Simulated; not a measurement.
# Ti2Cl4, PBE +U: a self-consistent calculation at fixed positions

Program: an electronic-structure code (development build), plane waves with its own PAW datasets. The cell is a known structure type with other elements put in, at an estimated volume. It was generated, and needn't be a real material.

## Input

Lengths are in Å, energies in eV and positions fractional. Keys for the starting density, mixing and convergence are left out.

```yaml
crystal:
  lattice:
    - [6.0314582, 0.0, 0.0]
    - [0.0, 6.0314582, 0.0]
    - [0.0, 0.0, 3.96478916]
  atoms:
    - { symbol: Ti, position: [0.0, 0.0, 0.0], spin: 2.0 }
    - { symbol: Ti, position: [0.5, 0.5, 0.5], spin: 2.0 }
    - { symbol: Cl, position: [0.304, 0.304, 0.0] }
    - { symbol: Cl, position: [0.696, 0.696, 0.0] }
    - { symbol: Cl, position: [0.804, 0.196, 0.5] }
    - { symbol: Cl, position: [0.196, 0.804, 0.5] }
kpoints:
  mp_grid: { grid: [3, 3, 5], shift: [0.0, 0.0, 0.5] }
magnetization:
  spin_polarized: true
scf:
  occupations: { method: fermi_dirac }
hamiltonian:
  pseudopotentials: { kind: paw }
  xc: pbe
  hubbard:
    projectors: all-electron-ortho-atomic
    sites: [{ species: Ti, l: d, u_eff: 3.71 }]
basis:
  ecutwfc: 420
```

## Result

- Free energy: -9322.7802 eV per cell, -1553.7967 eV per atom (its zero depends on the PAW datasets)
- Energy extrapolated to zero smearing: -9322.7802 eV per cell
- Valence electrons: 52
- k-points at the start of the run: 9
- Spin: collinear
- Total spin moment of the cell: about 4.0 μB

Electrons near each atom are the smooth valence density's integral over a sphere (radii in Å: Ti 1.40, Cl 1.28). The spheres may overlap, only waves up to 11 Å⁻¹ are summed, and the values aren't ionic charges. The spin moments are the program's own, from other spheres that don't overlap.

| Atom | Electrons | Spin moment, μB |
|---|---|---|
| Ti 1 | 10.59 | 1.60 |
| Ti 2 | 10.59 | 1.60 |
| Cl 3 | 6.29 | 0.00 |
| Cl 4 | 6.29 | 0.00 |
| Cl 5 | 6.29 | 0.00 |
| Cl 6 | 6.29 | 0.00 |

Long-wave Fourier components of the smooth valence density, as its integral over the cell times exp(-iG·r), in electrons:

| h k l | d, Å | Re | Im |
|---|---|---|---|
| 1 1 0 | 4.265 | 20.1 | 0.00 |
| 1 -1 0 | 4.265 | 20.1 | 0.00 |
| 0 1 1 | 3.313 | 10.2 | 0.00 |
| 0 1 -1 | 3.313 | 10.2 | 0.00 |
| 1 0 1 | 3.313 | 10.2 | 0.00 |
| 1 0 -1 | 3.313 | 10.2 | 0.00 |
| 0 2 0 | 3.016 | 3.71 | 0.00 |
| 2 0 0 | 3.016 | 3.71 | 0.00 |
| 1 1 1 | 2.904 | -11.9 | 0.00 |
| 1 1 -1 | 2.904 | -11.9 | 0.00 |
| 1 -1 1 | 2.904 | 11.9 | 0.00 |
| 1 -1 -1 | 2.904 | 11.9 | 0.00 |
| 1 2 0 | 2.697 | 7.08 | 0.00 |
| 1 -2 0 | 2.697 | -7.08 | 0.00 |

This state isn't known to be the ground state.
